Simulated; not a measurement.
# As4Se6, a composed functional: a self-consistent calculation at fixed positions

Program: an electronic-structure code (development build), plane waves with its own PAW datasets. The cell is strained, with displaced atoms. It was generated, and needn't be a real material.

## Input

Lengths are in Å, energies in eV and positions fractional. Keys for the starting density, mixing and convergence are left out.

```yaml
crystal:
  lattice:
    - [0.016767, 3.787978, -0.006464]
    - [6.988131, -1.863938, -0.121727]
    - [1.022596, 0.01972, -9.328015]
  atoms:
    - { symbol: As, position: [0.172339, 0.406972, 0.858069] }
    - { symbol: As, position: [0.781155, 0.582935, 0.14912] }
    - { symbol: As, position: [0.629689, 0.223075, 0.543078] }
    - { symbol: As, position: [0.357752, 0.766626, 0.454293] }
    - { symbol: Se, position: [0.007834, 0.059725, 0.724366] }
    - { symbol: Se, position: [0.956272, 0.950752, 0.296055] }
    - { symbol: Se, position: [0.802449, 0.579392, 0.672441] }
    - { symbol: Se, position: [0.207493, 0.422077, 0.353227] }
    - { symbol: Se, position: [0.392994, 0.743737, 0.963002] }
    - { symbol: Se, position: [0.617203, 0.257163, 0.0413] }
kpoints:
  mp_grid: { grid: [3, 2, 1], shift: [0, 0, 0] }
magnetization:
  spin_polarized: false
scf:
  occupations: { method: fermi_dirac }
hamiltonian:
  pseudopotentials: { kind: paw }
  xc:
    exchange: pbe
    correlation: pbe
    exx: [{ coeff: 0.37, omega: 0.796 }, { coeff: 0.118 }]
basis:
  ecutwfc: 420
```

## Result

The hybrid ran on the mesh above. Its free energy and density were then corrected to a 5×3×2 mesh, by adding the change that a PBE run showed between the two meshes.

- Free energy: -52255.6959 eV per cell, -5225.5696 eV per atom (its zero depends on the PAW datasets)
- Valence electrons: 156
- k-points at the start of the run: 4
- Spin: not polarised

Electrons near each atom are the smooth valence density's integral over a sphere (radii in Å: As 1.40, Se 1.40). The spheres may overlap, only waves up to 11 Å⁻¹ are summed, and the values aren't ionic charges.

| Atom | Electrons |
|---|---|
| As 1 | 13.70 |
| As 2 | 13.65 |
| As 3 | 13.59 |
| As 4 | 13.64 |
| Se 5 | 14.81 |
| Se 6 | 14.83 |
| Se 7 | 14.85 |
| Se 8 | 14.88 |
| Se 9 | 14.84 |
| Se 10 | 14.89 |

Long-wave Fourier components of the smooth valence density, as its integral over the cell times exp(-iG·r), in electrons:

| h k l | d, Å | Re | Im |
|---|---|---|---|
| 0 0 1 | 9.308 | -3.53 | 0.76 |
| 0 1 0 | 6.941 | -18.9 | -1.40 |
| 0 1 1 | 5.936 | -1.68 | -0.26 |
| 0 1 -1 | 5.255 | -19.3 | -0.10 |
| 0 0 2 | 4.654 | 3.12 | 4.82 |
| 0 1 2 | 4.114 | -10.4 | 0.37 |
| 1 0 0 | 3.662 | 5.27 | 3.56 |
| 0 1 -2 | 3.657 | -0.06 | -1.83 |
| 1 -1 0 | 3.647 | -0.45 | 4.17 |
| 0 2 0 | 3.470 | -3.37 | -1.89 |
| 1 0 1 | 3.451 | -8.20 | 5.99 |
| 1 -1 -1 | 3.431 | 0.91 | 1.35 |
| 0 2 1 | 3.396 | 9.69 | -0.60 |
| 1 0 -1 | 3.366 | -8.03 | -1.74 |

This state isn't known to be the ground state.
